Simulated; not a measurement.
# I6Bi2, r2SCAN: a self-consistent calculation at fixed positions

Program: an electronic-structure code (development build), plane waves with its own PAW datasets. The cell is a known structure type with other elements put in, at an estimated volume. It was generated, and needn't be a real material.

## Input

Lengths are in Å, energies in eV and positions fractional. Keys for the starting density, mixing and convergence are left out.

```yaml
crystal:
  lattice:
    - [3.941103, 6.811165, 0.0]
    - [3.941103, -6.811165, 0.0]
    - [2.629986, 0.0, -6.967418]
  atoms:
    - { symbol: I, position: [0.224, 0.224, 0.798] }
    - { symbol: I, position: [0.776, 0.776, 0.202] }
    - { symbol: I, position: [0.962, 0.6, 0.736] }
    - { symbol: I, position: [0.4, 0.038, 0.264] }
    - { symbol: I, position: [0.038, 0.4, 0.264] }
    - { symbol: I, position: [0.6, 0.962, 0.736] }
    - { symbol: Bi, position: [0.175, 0.825, 0.0] }
    - { symbol: Bi, position: [0.825, 0.175, 0.0] }
kpoints:
  mp_grid: { grid: [3, 3, 3], shift: [0.5, 0.5, 0.5] }
magnetization:
  spin_polarized: false
scf:
  occupations: { method: fermi_dirac, width: 0.1256 }
  lower_state_search: "off"
hamiltonian:
  pseudopotentials: { kind: paw }
  xc: r2scan
basis:
  ecutwfc: 500
```

## Result

- Free energy: -69994.1530 eV per cell, -8749.2691 eV per atom (its zero depends on the PAW datasets)
- Energy extrapolated to zero smearing: -69994.1529 eV per cell
- Valence electrons: 132
- k-points at the start of the run: 10
- Spin: not polarised

Electrons near each atom are the smooth valence density's integral over a sphere (radii in Å: I 1.40, Bi 1.40). The spheres may overlap, only waves up to 11 Å⁻¹ are summed, and the values aren't ionic charges.

| Atom | Electrons |
|---|---|
| I 1 | 15.09 |
| I 2 | 15.09 |
| I 3 | 15.08 |
| I 4 | 15.08 |
| I 5 | 15.08 |
| I 6 | 15.08 |
| Bi 7 | 12.60 |
| Bi 8 | 12.60 |

Long-wave Fourier components of the smooth valence density, as the integral over the cell of the density times exp(-iG·r), in electrons:

| h k l | d, Å | Re | Im |
|---|---|---|---|
| 0 0 1 | 6.967 | 29.4 | 0.00 |
| 1 -1 0 | 6.811 | -23.8 | 0.00 |
| 0 1 0 | 6.485 | 21.1 | 0.00 |
| 1 0 0 | 6.485 | 21.1 | 0.00 |
| 0 1 1 | 5.714 | 15.3 | 0.00 |
| 1 0 1 | 5.714 | 15.3 | 0.00 |
| 1 -1 1 | 4.870 | -1.88 | 0.00 |
| 1 -1 -1 | 4.870 | -1.88 | 0.00 |
| 0 1 -1 | 4.148 | 7.10 | 0.00 |
| 1 0 -1 | 4.148 | 7.10 | 0.00 |
| 1 1 1 | 3.873 | 5.58 | 0.00 |
| 1 -2 0 | 3.867 | -24.3 | 0.00 |
| 2 -1 0 | 3.867 | -24.3 | 0.00 |
| 1 1 0 | 3.687 | -47.2 | 0.00 |

This state isn't known to be the ground state.
